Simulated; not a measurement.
# Pd4Lu4Pb2, r2SCAN: a self-consistent calculation at fixed positions

Program: an electronic-structure code (development build), plane waves with its own PAW datasets. The cell is strained, with displaced atoms. It was generated, and needn't be a real material.

## Input

Lengths are in Å, energies in eV and positions fractional. Keys for the starting density, mixing and convergence are left out.

```yaml
crystal:
  lattice:
    - [7.867745, 0.071856, 0.045001]
    - [0.071856, 7.808155, -0.057718]
    - [0.020824, -0.026709, 3.622681]
  atoms:
    - { symbol: Pd, position: [0.385411, 0.869856, 0.966377] }
    - { symbol: Pd, position: [0.146519, 0.361742, 0.977228] }
    - { symbol: Pd, position: [0.621448, 0.114483, 0.990739] }
    - { symbol: Pd, position: [0.846204, 0.640471, 0.985414] }
    - { symbol: Lu, position: [0.162396, 0.65681, 0.486154] }
    - { symbol: Lu, position: [0.32608, 0.160493, 0.500882] }
    - { symbol: Lu, position: [0.828095, 0.316751, 0.473158] }
    - { symbol: Lu, position: [0.680645, 0.811893, 0.493998] }
    - { symbol: Pb, position: [0.999238, 0.995748, 0.99516] }
    - { symbol: Pb, position: [0.500203, 0.496589, 0.019801] }
kpoints:
  mp_grid: { grid: [3, 3, 5], shift: [0.5, 0.5, 0.5] }
magnetization:
  spin_polarized: false
scf:
  occupations: { method: fermi_dirac, width: 0.0502 }
  lower_state_search: "off"
hamiltonian:
  pseudopotentials: { kind: paw }
  xc: r2scan
basis:
  ecutwfc: 500
```

## Result

- Free energy: -110767.6570 eV per cell, -11076.7657 eV per atom (its zero depends on the PAW datasets)
- Energy extrapolated to zero smearing: -110767.6405 eV per cell
- Valence electrons: 200
- k-points at the start of the run: 23
- Spin: not polarised

Electrons near each atom are the smooth valence density's integral over a sphere (radii in Å: Pd 1.40, Lu 1.40, Pb 1.40). The spheres may overlap, only waves up to 11 Å⁻¹ are summed, and the values aren't ionic charges.

| Atom | Electrons |
|---|---|
| Pd 1 | 17.38 |
| Pd 2 | 17.39 |
| Pd 3 | 17.39 |
| Pd 4 | 17.48 |
| Lu 5 | 22.75 |
| Lu 6 | 22.86 |
| Lu 7 | 22.74 |
| Lu 8 | 22.96 |
| Pb 9 | 12.09 |
| Pb 10 | 12.10 |

Long-wave Fourier components of the smooth valence density, as its integral over the cell times exp(-iG·r), in electrons:

| h k l | d, Å | Re | Im |
|---|---|---|---|
| 1 0 0 | 7.866 | -2.49 | 2.19 |
| 0 1 0 | 7.806 | 1.53 | 1.40 |
| 1 1 0 | 5.593 | -31.7 | -0.27 |
| 1 -1 0 | 5.491 | -18.6 | 1.48 |
| 2 0 0 | 3.933 | -30.8 | -0.62 |
| 0 2 0 | 3.903 | -28.1 | -6.28 |
| 0 0 1 | 3.622 | -4.62 | 0.45 |
| 2 1 0 | 3.539 | 22.4 | 5.53 |
| 1 2 0 | 3.522 | -19.0 | -8.38 |
| 2 -1 0 | 3.487 | -11.5 | 4.69 |
| 1 -2 0 | 3.471 | 11.5 | -8.19 |
| 1 0 1 | 3.305 | -1.69 | -1.19 |
| 0 1 -1 | 3.305 | 4.40 | -2.90 |
| 1 0 -1 | 3.276 | -9.20 | 1.81 |

This state isn't known to be the ground state.
